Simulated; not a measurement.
# C2H6, r2SCAN: a self-consistent calculation at fixed positions

Program: an electronic-structure code (development build), plane waves with its own PAW datasets. The system is an isolated atom, molecule or cluster in a periodic box.

## Input

Lengths are in Å, energies in eV and positions fractional. Keys for the starting density, mixing and convergence are left out.

```yaml
crystal:
  lattice:
    - [14.475717, 0.0, 0.0]
    - [0.0, 13.79195, 0.0]
    - [0.0, 0.0, 14.440632]
  atoms:
    - { symbol: C, position: [0.455078021, 0.506654379, 0.529147315] }
    - { symbol: C, position: [0.538125257, 0.4942637, 0.465588801] }
    - { symbol: H, position: [0.431823441, 0.579242975, 0.526724475] }
    - { symbol: H, position: [0.400882378, 0.459040436, 0.506453913] }
    - { symbol: H, position: [0.474304638, 0.488133584, 0.59814365] }
    - { symbol: H, position: [0.527717616, 0.535184845, 0.40185635] }
    - { symbol: H, position: [0.545263781, 0.420757025, 0.446928418] }
    - { symbol: H, position: [0.599117622, 0.520072801, 0.497164565] }
kpoints:
  mp_grid: { grid: [1, 1, 1], shift: [0.0, 0.0, 0.0] }
magnetization:
  spin_polarized: false
scf:
  occupations: { method: fermi_dirac, width: 0.0143 }
  lower_state_search: "off"
hamiltonian:
  pseudopotentials: { kind: paw }
  xc: r2scan
basis:
  ecutwfc: 500
```

## Result

- Free energy: -600.5466 eV per cell, -75.0683 eV per atom (its zero depends on the PAW datasets)
- Energy extrapolated to zero smearing: -600.5466 eV per cell
- Valence electrons: 14
- k-points at the start of the run: 1
- Spin: not polarised

Electrons near each atom are the smooth valence density's integral over a sphere (radii in Å: C 1.06, H 0.66). The spheres may overlap, only waves up to 11 Å⁻¹ are summed, and the values aren't ionic charges.

| Atom | Electrons |
|---|---|
| C 1 | 4.73 |
| C 2 | 4.73 |
| H 3 | 0.93 |
| H 4 | 0.90 |
| H 5 | 0.92 |
| H 6 | 0.89 |
| H 7 | 0.93 |
| H 8 | 0.93 |

Long-wave Fourier components of the smooth valence density, as its integral over the cell times exp(-iG·r), in electrons:

| h k l | d, Å | Re | Im |
|---|---|---|---|
| 1 0 0 | 14.476 | -12.9 | -0.28 |
| 0 0 1 | 14.441 | -13.1 | -0.26 |
| 0 1 0 | 13.792 | -13.4 | 0.04 |
| 1 0 1 | 10.223 | 12.9 | 0.55 |
| 1 0 -1 | 10.223 | 11.3 | 0.02 |
| 1 1 0 | 9.985 | 12.5 | 0.22 |
| 1 -1 0 | 9.985 | 12.2 | 0.28 |
| 0 1 1 | 9.974 | 12.4 | 0.20 |
| 0 1 -1 | 9.974 | 12.7 | -0.26 |
| 1 1 1 | 8.213 | -12.3 | -0.46 |
| 1 1 -1 | 8.213 | -11.1 | 0.00 |
| 1 -1 1 | 8.213 | -12.3 | -0.52 |
| 1 -1 -1 | 8.213 | -10.6 | -0.05 |
| 2 0 0 | 7.238 | 10.1 | 0.45 |

This state isn't known to be the ground state.
